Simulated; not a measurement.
# Te2Br2S2, PBE: a self-consistent calculation at fixed positions

Program: an electronic-structure code (development build), plane waves with its own PAW datasets. The cell is a known structure type with other elements put in, then strained and with its atoms displaced. It was generated, and needn't be a real material.

## Input

Lengths are in Å, energies in eV and positions fractional. Keys for the starting density, mixing and convergence are left out.

```yaml
crystal:
  lattice:
    - [6.384802, -0.009376, 0.022128]
    - [-0.006426, 4.360367, 0.0228]
    - [-0.176465, 0.046852, 8.849142]
  atoms:
    - { symbol: Te, position: [0.046337, 0.262583, 0.196295] }
    - { symbol: Te, position: [0.949647, 0.780715, 0.799295] }
    - { symbol: Br, position: [0.742682, 0.247283, 0.017907] }
    - { symbol: Br, position: [0.248865, 0.741119, 0.9832] }
    - { symbol: S, position: [0.338533, 0.267635, 0.369427] }
    - { symbol: S, position: [0.656633, 0.750474, 0.646806] }
kpoints:
  mp_grid: { grid: [3, 4, 2], shift: [0.5, 0.0, 0.0] }
magnetization:
  spin_polarized: false
scf:
  occupations: { method: fermi_dirac }
  lower_state_search: "off"
hamiltonian:
  pseudopotentials: { kind: paw }
  xc: pbe
basis:
  ecutwfc: 420
```

## Result

- Free energy: -21327.2925 eV per cell, -3554.5487 eV per atom (its zero depends on the PAW datasets)
- Energy extrapolated to zero smearing: -21327.1922 eV per cell
- Valence electrons: 58
- k-points at the start of the run: 14
- Spin: not polarised

Electrons near each atom are the smooth valence density's integral over a sphere (radii in Å: Te 1.40, Br 1.40, S 1.32). The spheres may overlap, only waves up to 11 Å⁻¹ are summed, and the values aren't ionic charges.

| Atom | Electrons |
|---|---|
| Te 1 | 13.99 |
| Te 2 | 14.05 |
| Br 3 | 6.09 |
| Br 4 | 6.08 |
| S 5 | 5.06 |
| S 6 | 5.14 |

Long-wave Fourier components of the smooth valence density, as its integral over the cell times exp(-iG·r), in electrons:

| h k l | d, Å | Re | Im |
|---|---|---|---|
| 0 0 1 | 8.849 | 14.8 | 0.43 |
| 1 0 0 | 6.384 | 20.6 | 0.23 |
| 1 0 -1 | 5.218 | 22.9 | 0.55 |
| 1 0 1 | 5.137 | -1.33 | 0.14 |
| 0 0 2 | 4.425 | -11.6 | -0.44 |
| 0 1 0 | 4.360 | 0.74 | -0.17 |
| 0 1 1 | 3.928 | -27.1 | 3.10 |
| 0 1 -1 | 3.895 | 27.9 | -3.24 |
| 1 0 -2 | 3.665 | -19.3 | -0.45 |
| 1 0 2 | 3.609 | -12.3 | -1.31 |
| 1 -1 0 | 3.605 | 5.77 | 1.60 |
| 1 1 0 | 3.596 | -3.10 | 1.33 |
| 1 -1 -1 | 3.360 | -23.5 | -2.23 |
| 1 1 -1 | 3.332 | 24.0 | -1.90 |

This state isn't known to be the ground state.
